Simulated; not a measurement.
# PrAg4Bi8, r2SCAN: a self-consistent calculation at fixed positions

Program: an electronic-structure code (development build), plane waves with its own PAW datasets. The cell is a known structure type with other elements put in, at an estimated volume. It was generated, and needn't be a real material.

## Input

Lengths are in Å, energies in eV and positions fractional. Keys for the starting density, mixing and convergence are left out.

```yaml
crystal:
  lattice:
    - [0.0, 0.0, 6.12287782]
    - [5.21512805, -5.21512805, 3.06143891]
    - [5.21512805, 5.21512805, -3.06143891]
  atoms:
    - { symbol: Pr, position: [0.0, 0.0, 0.0] }
    - { symbol: Ag, position: [0.5, 0.0, 0.5] }
    - { symbol: Ag, position: [0.5, 0.5, 0.0] }
    - { symbol: Ag, position: [0.0, 0.0, 0.5] }
    - { symbol: Ag, position: [0.0, 0.5, 0.0] }
    - { symbol: Bi, position: [0.0, 0.34717, 0.34717] }
    - { symbol: Bi, position: [0.34717, 0.65283, 0.34717] }
    - { symbol: Bi, position: [0.0, 0.65283, 0.65283] }
    - { symbol: Bi, position: [0.65283, 0.34717, 0.65283] }
    - { symbol: Bi, position: [0.5, 0.78803, 0.78803] }
    - { symbol: Bi, position: [0.28803, 0.21197, 0.78803] }
    - { symbol: Bi, position: [0.5, 0.21197, 0.21197] }
    - { symbol: Bi, position: [0.71197, 0.78803, 0.21197] }
kpoints:
  mp_grid: { grid: [4, 3, 3], shift: [0.5, 0.5, 0.5] }
magnetization:
  spin_polarized: false
scf:
  occupations: { method: cold, width: 0.0868 }
  lower_state_search: standard
hamiltonian:
  pseudopotentials: { kind: paw }
  xc: r2scan
basis:
  ecutwfc: 500
```

## Result

- Free energy: -136649.4092 eV per cell, -10511.4930 eV per atom (its zero depends on the PAW datasets)
- Energy extrapolated to zero smearing: -136649.4089 eV per cell
- Valence electrons: 209
- k-points at the start of the run: 12
- Spin: not polarised

Electrons near each atom are the smooth valence density's integral over a sphere (radii in Å: Pr 1.40, Ag 1.40, Bi 1.40). The spheres may overlap, only waves up to 11 Å⁻¹ are summed, and the values aren't ionic charges.

| Atom | Electrons |
|---|---|
| Pr 1 | 10.32 |
| Ag 2 | 18.05 |
| Ag 3 | 18.05 |
| Ag 4 | 18.05 |
| Ag 5 | 18.05 |
| Bi 6 | 12.82 |
| Bi 7 | 12.82 |
| Bi 8 | 12.82 |
| Bi 9 | 12.82 |
| Bi 10 | 12.89 |
| Bi 11 | 12.90 |
| Bi 12 | 12.89 |
| Bi 13 | 12.90 |

Long-wave Fourier components of the smooth valence density, as its integral over the cell times exp(-iG·r), in electrons:

| h k l | d, Å | Re | Im |
|---|---|---|---|
| 0 0 1 | 7.375 | -6.87 | 0.00 |
| 0 1 0 | 7.375 | -6.87 | 0.00 |
| 1 0 0 | 5.280 | -9.77 | 0.00 |
| 1 0 -1 | 5.280 | -9.76 | 0.00 |
| 1 1 0 | 5.280 | -9.76 | 0.00 |
| 1 1 -1 | 5.280 | -9.75 | 0.00 |
| 0 1 1 | 5.215 | -38.1 | 0.00 |
| 0 1 -1 | 5.215 | -38.1 | 0.00 |
| 1 0 1 | 3.711 | 2.01 | 0.00 |
| 1 0 -2 | 3.711 | 2.01 | 0.00 |
| 1 1 1 | 3.711 | 2.00 | 0.00 |
| 1 1 -2 | 3.711 | 2.01 | 0.00 |
| 1 2 0 | 3.711 | 2.01 | 0.00 |
| 1 2 -1 | 3.711 | 2.01 | 0.00 |

This state isn't known to be the ground state.
